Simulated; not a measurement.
# H8Dy2B2, a composed functional: a self-consistent calculation at fixed positions

Program: an electronic-structure code (development build), plane waves with its own PAW datasets. The cell is a known structure type with other elements put in, at an estimated volume. It was generated, and needn't be a real material.

## Input

Lengths are in Å, energies in eV and positions fractional. Keys for the starting density, mixing and convergence are left out.

```yaml
crystal:
  lattice:
    - [-7.220226, 0.0, 0.0]
    - [0.0, -2.970644, 2.962192]
    - [0.0, 2.970644, 2.962192]
  atoms:
    - { symbol: H, position: [0.75, 0.19602, 0.7549] }
    - { symbol: H, position: [0.25, 0.7549, 0.19602] }
    - { symbol: Dy, position: [0.0, 0.0, 0.0] }
    - { symbol: Dy, position: [0.5, 0.0, 0.0] }
    - { symbol: B, position: [0.75, 0.016, 0.48496] }
    - { symbol: B, position: [0.25, 0.48496, 0.016] }
    - { symbol: H, position: [0.90376, 0.82263, 0.47225] }
    - { symbol: H, position: [0.09624, 0.47225, 0.82263] }
    - { symbol: H, position: [0.59624, 0.82263, 0.47225] }
    - { symbol: H, position: [0.40376, 0.47225, 0.82263] }
    - { symbol: H, position: [0.75, 0.2399, 0.25086] }
    - { symbol: H, position: [0.25, 0.25086, 0.2399] }
kpoints:
  mp_grid: { grid: [3, 4, 4], shift: [0.0, 0.5, 0.5] }
magnetization:
  spin_polarized: false
scf:
  occupations: { method: fermi_dirac }
  lower_state_search: "off"
hamiltonian:
  pseudopotentials: { kind: paw }
  xc: { exchange: rpw86, correlation: lda }
basis:
  ecutwfc: 420
```

## Result

- Free energy: -21949.4010 eV per cell, -1829.1168 eV per atom (its zero depends on the PAW datasets)
- Energy extrapolated to zero smearing: -21948.8554 eV per cell
- Valence electrons: 54
- k-points at the start of the run: 12
- Spin: not polarised

Electrons near each atom are the smooth valence density's integral over a sphere (radii in Å: H 0.66, Dy 1.40, B 1.15). The spheres may overlap, only waves up to 11 Å⁻¹ are summed, and the values aren't ionic charges.

| Atom | Electrons |
|---|---|
| H 1 | 0.76 |
| H 2 | 0.76 |
| Dy 3 | 18.04 |
| Dy 4 | 18.04 |
| B 5 | 3.12 |
| B 6 | 3.12 |
| H 7 | 0.74 |
| H 8 | 0.74 |
| H 9 | 0.74 |
| H 10 | 0.74 |
| H 11 | 0.74 |
| H 12 | 0.74 |

Long-wave Fourier components of the smooth valence density, as its integral over the cell times exp(-iG·r), in electrons:

| h k l | d, Å | Re | Im |
|---|---|---|---|
| 0 0 1 | 4.195 | 30.2 | -0.81 |
| 0 1 0 | 4.195 | 30.2 | -0.81 |
| 1 0 1 | 3.627 | -0.56 | -5.14 |
| 1 0 -1 | 3.627 | 0.56 | -5.14 |
| 1 1 0 | 3.627 | 0.56 | 5.14 |
| 1 -1 0 | 3.627 | -0.56 | 5.14 |
| 2 0 0 | 3.610 | 22.9 | 0.00 |
| 0 1 -1 | 2.971 | 21.1 | 0.00 |
| 0 1 1 | 2.962 | 21.9 | -2.45 |
| 1 1 -1 | 2.747 | 1.13 | 0.00 |
| 1 -1 1 | 2.747 | -1.13 | 0.00 |
| 2 0 1 | 2.736 | 23.3 | 1.89 |
| 2 0 -1 | 2.736 | 23.3 | -1.89 |
| 2 1 0 | 2.736 | 23.3 | 1.89 |

A later search on this cell and these settings reached a state 11 meV per atom lower, so the state above isn't the ground state.
